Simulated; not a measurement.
# YbS2Rb, PBE +U with spin-orbit coupling: a self-consistent calculation at fixed positions

Program: an electronic-structure code (development build), plane waves with its own PAW datasets. The cell is a known structure type with other elements put in, at an estimated volume. It was generated, and needn't be a real material.

## Input

Lengths are in Å, energies in eV and positions fractional. Keys for the starting density, mixing and convergence are left out.

```yaml
crystal:
  lattice:
    - [4.245105, 0.0, 0.0]
    - [-2.122553, 3.676374, 0.0]
    - [-2.122553, 1.225458, 7.552779]
  atoms:
    - { symbol: Yb, position: [0.5, 0.5, 0.5], spin: 1, spin_axis: [-0.26731, 0.15433, 0.95117] }
    - { symbol: S, position: [0.2337, 0.7663, 0.7011] }
    - { symbol: S, position: [0.7663, 0.2337, 0.2989] }
    - { symbol: Rb, position: [0.0, 0.0, 0.0] }
kpoints:
  mp_grid: { grid: [5, 5, 3], shift: [0.5, 0.5, 0.0] }
magnetization:
  noncollinear: true
  spin_orbit: true
scf:
  occupations: { method: fermi_dirac }
hamiltonian:
  pseudopotentials: { kind: paw_fr }
  xc: pbe
  hubbard:
    projectors: all-electron-ortho-atomic
    sites: [{ species: Yb, l: f, u: 4.91, j: 0.51 }]
basis:
  ecutwfc: 420
```

## Result

- Free energy: -18888.7936 eV per cell, -4722.1984 eV per atom (its zero depends on the PAW datasets)
- Energy extrapolated to zero smearing: -18888.7593 eV per cell
- Valence electrons: 45
- k-points at the start of the run: 38
- Spin: spinor wavefunctions
- Total spin moment of the cell: about (0.0, 0.0, 0.1) μB

Electrons near each atom are the smooth valence density's integral over a sphere (radii in Å: Yb 1.40, S 1.32, Rb 1.40). The spheres may overlap, only waves up to 11 Å⁻¹ are summed, and the values aren't ionic charges. The spin moments are the program's own, under a smooth weight round each atom that overlaps its neighbours', so an atom can show some of a neighbour's spin and they needn't add up to the total.

| Atom | Electrons | Spin moment (x, y, z), μB |
|---|---|---|
| Yb 1 | 21.72 | 0.00, 0.00, 0.03 |
| S 2 | 5.29 | 0.00, 0.00, 0.01 |
| S 3 | 5.29 | 0.00, 0.00, 0.01 |
| Rb 4 | 7.47 | 0.00, 0.00, 0.00 |

Eigenvalues of the Hubbard occupation matrices (spin and orbital together):

- Yb 1 4f: 0.21 1.00 1.00 1.00 1.00 1.00 1.00 1.00 1.00 1.00 1.00 1.00 1.00 1.00

Long-wave Fourier components of the smooth valence density, as the integral over the cell of the density times exp(-iG·r), in electrons:

| h k l | d, Å | Re | Im |
|---|---|---|---|
| 0 0 1 | 7.553 | -17.7 | 0.00 |
| 0 0 2 | 3.776 | 17.5 | 0.00 |
| 0 1 0 | 3.629 | -12.0 | 0.00 |
| 1 -1 -1 | 3.629 | -12.0 | 0.00 |
| 1 0 0 | 3.629 | -12.0 | 0.00 |
| 0 1 1 | 3.497 | 16.0 | 0.00 |
| 1 -1 0 | 3.497 | 16.0 | 0.00 |
| 1 0 -1 | 3.497 | 16.0 | 0.00 |
| 0 1 -1 | 3.084 | 26.0 | 0.00 |
| 1 -1 -2 | 3.084 | 26.0 | 0.00 |
| 1 0 1 | 3.084 | 26.0 | 0.00 |
| 0 1 2 | 2.855 | -9.49 | 0.00 |
| 1 -1 1 | 2.855 | -9.49 | 0.00 |
| 1 0 -2 | 2.855 | -9.49 | 0.00 |

This state isn't known to be the ground state.
